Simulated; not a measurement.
# Ce3Pd3Mg3, r2SCAN: a self-consistent calculation at fixed positions

Program: an electronic-structure code (development build), plane waves with its own PAW datasets. The cell matches entry 1534570 of the Crystallography Open Database, at 1.032 times its volume per atom.

## Input

Lengths are in Å, energies in eV and positions fractional. Keys for the starting density, mixing and convergence are left out.

```yaml
crystal:
  lattice:
    - [3.87743, 6.715903, 0.0]
    - [-3.87743, 6.715903, 0.0]
    - [0.0, 0.0, 4.147481]
  atoms:
    - { symbol: Ce, position: [0.58362, 0.41638, 0.5] }
    - { symbol: Ce, position: [0.41638, 0.0, 0.5] }
    - { symbol: Ce, position: [0.0, 0.58362, 0.5] }
    - { symbol: Pd, position: [0.0, 0.0, 0.5] }
    - { symbol: Mg, position: [0.2375, 0.7625, 0.0] }
    - { symbol: Mg, position: [0.7625, 0.0, 0.0] }
    - { symbol: Mg, position: [0.0, 0.2375, 0.0] }
    - { symbol: Pd, position: [0.3333, 0.3334, 0.0] }
    - { symbol: Pd, position: [0.6667, 0.6666, 0.0] }
kpoints:
  mp_grid: { grid: [3, 3, 4], shift: [0.0, 0.0, 0.5] }
magnetization:
  spin_polarized: false
scf:
  occupations: { method: fermi_dirac, width: 0.013 }
  lower_state_search: standard
hamiltonian:
  pseudopotentials: { kind: paw }
  xc: r2scan
basis:
  ecutwfc: 500
```

## Result

- Free energy: -46509.9905 eV per cell, -5167.7767 eV per atom (its zero depends on the PAW datasets)
- Energy extrapolated to zero smearing: -46509.9842 eV per cell
- Valence electrons: 120
- k-points at the start of the run: 8
- Spin: not polarised

Electrons near each atom are the smooth valence density's integral over a sphere (radii in Å: Ce 1.40, Pd 1.40, Mg 1.40). The spheres may overlap, only waves up to 11 Å⁻¹ are summed, and the values aren't ionic charges.

| Atom | Electrons |
|---|---|
| Ce 1 | 9.23 |
| Ce 2 | 9.23 |
| Ce 3 | 9.23 |
| Pd 4 | 17.32 |
| Mg 5 | 8.99 |
| Mg 6 | 8.99 |
| Mg 7 | 8.99 |
| Pd 8 | 17.30 |
| Pd 9 | 17.30 |

Long-wave Fourier components of the smooth valence density, as its integral over the cell times exp(-iG·r), in electrons:

| h k l | d, Å | Re | Im |
|---|---|---|---|
| 0 1 0 | 6.716 | 3.54 | 0.00 |
| 1 0 0 | 6.716 | 3.55 | 0.00 |
| 1 1 0 | 6.716 | 3.55 | 0.00 |
| 0 0 1 | 4.147 | 17.8 | 0.00 |
| 1 2 0 | 3.877 | 26.9 | 2.49 |
| 1 -1 0 | 3.877 | 26.9 | 2.49 |
| 2 1 0 | 3.877 | 26.9 | -2.49 |
| 0 1 1 | 3.529 | -13.3 | 0.00 |
| 0 1 -1 | 3.529 | -13.3 | 0.00 |
| 1 0 1 | 3.529 | -13.3 | 0.00 |
| 1 0 -1 | 3.529 | -13.3 | 0.00 |
| 1 1 1 | 3.529 | -13.3 | 0.00 |
| 1 1 -1 | 3.529 | -13.3 | 0.00 |
| 0 2 0 | 3.358 | 3.49 | 0.00 |

This state isn't known to be the ground state.
